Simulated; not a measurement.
# CeSi2Os2, r2SCANh: a self-consistent calculation at fixed positions

Program: an electronic-structure code (development build), plane waves with its own PAW datasets. The cell is a known structure type with other elements put in, at an estimated volume. It was generated, and needn't be a real material.

## Input

Lengths are in Å, energies in eV and positions fractional. Keys for the starting density, mixing and convergence are left out.

```yaml
crystal:
  lattice:
    - [0.0, 4.177387, 0.0]
    - [4.177387, 0.0, 0.0]
    - [2.088693, 2.088693, -4.872825]
  atoms:
    - { symbol: Ce, position: [0.0, 0.0, 0.0], spin: 1.0 }
    - { symbol: Si, position: [0.375, 0.375, 0.25] }
    - { symbol: Si, position: [0.625, 0.625, 0.75] }
    - { symbol: Os, position: [0.75, 0.25, 0.5], spin: 2.0 }
    - { symbol: Os, position: [0.25, 0.75, 0.5], spin: 2.0 }
kpoints:
  mp_grid: { grid: [3, 3, 2], shift: [0, 0, 0] }
magnetization:
  spin_polarized: true
scf:
  occupations: { method: fermi_dirac }
hamiltonian:
  pseudopotentials: { kind: paw }
  xc: r2scanh
basis:
  ecutwfc: 500
```

## Result

- Free energy: -30663.2932 eV per cell, -6132.6586 eV per atom (its zero depends on the PAW datasets)
- Energy extrapolated to zero smearing: -30663.2727 eV per cell
- Valence electrons: 52
- Spin: collinear
- Total spin moment of the cell: about 1.0 μB

Electrons near each atom are the smooth valence density's integral over a sphere (radii in Å: Ce 1.40, Si 1.40, Os 1.40). The spheres may overlap, only waves up to 11 Å⁻¹ are summed, and the values aren't ionic charges. The spin moments are the program's own, from other spheres that don't overlap.

| Atom | Electrons | Spin moment, μB |
|---|---|---|
| Ce 1 | 9.35 | 0.90 |
| Si 2 | 4.07 | 0.00 |
| Si 3 | 4.07 | 0.00 |
| Os 4 | 15.14 | -0.02 |
| Os 5 | 15.14 | -0.02 |

Long-wave Fourier components of the smooth valence density, as its integral over the cell times exp(-iG·r), in electrons:

| h k l | d, Å | Re | Im |
|---|---|---|---|
| 0 0 1 | 4.873 | -17.6 | 0.00 |
| 0 1 0 | 3.840 | 3.84 | 0.00 |
| 0 1 1 | 3.840 | 3.83 | 0.00 |
| 1 0 0 | 3.840 | 3.85 | 0.00 |
| 1 0 1 | 3.840 | 3.84 | 0.00 |
| 1 -1 0 | 2.954 | -11.5 | 0.00 |
| 1 1 1 | 2.954 | -11.5 | 0.00 |
| 0 1 2 | 2.564 | 4.20 | 0.00 |
| 0 1 -1 | 2.564 | 4.22 | 0.00 |
| 1 0 2 | 2.564 | 4.24 | 0.00 |
| 1 0 -1 | 2.564 | 4.23 | 0.00 |
| 1 1 0 | 2.526 | 18.0 | 0.00 |
| 1 -1 1 | 2.526 | 18.0 | 0.00 |
| 1 -1 -1 | 2.526 | 18.0 | 0.00 |

This state isn't known to be the ground state. A hybrid can settle in a wrong state on a partly filled d or f shell, so these values are doubtful.
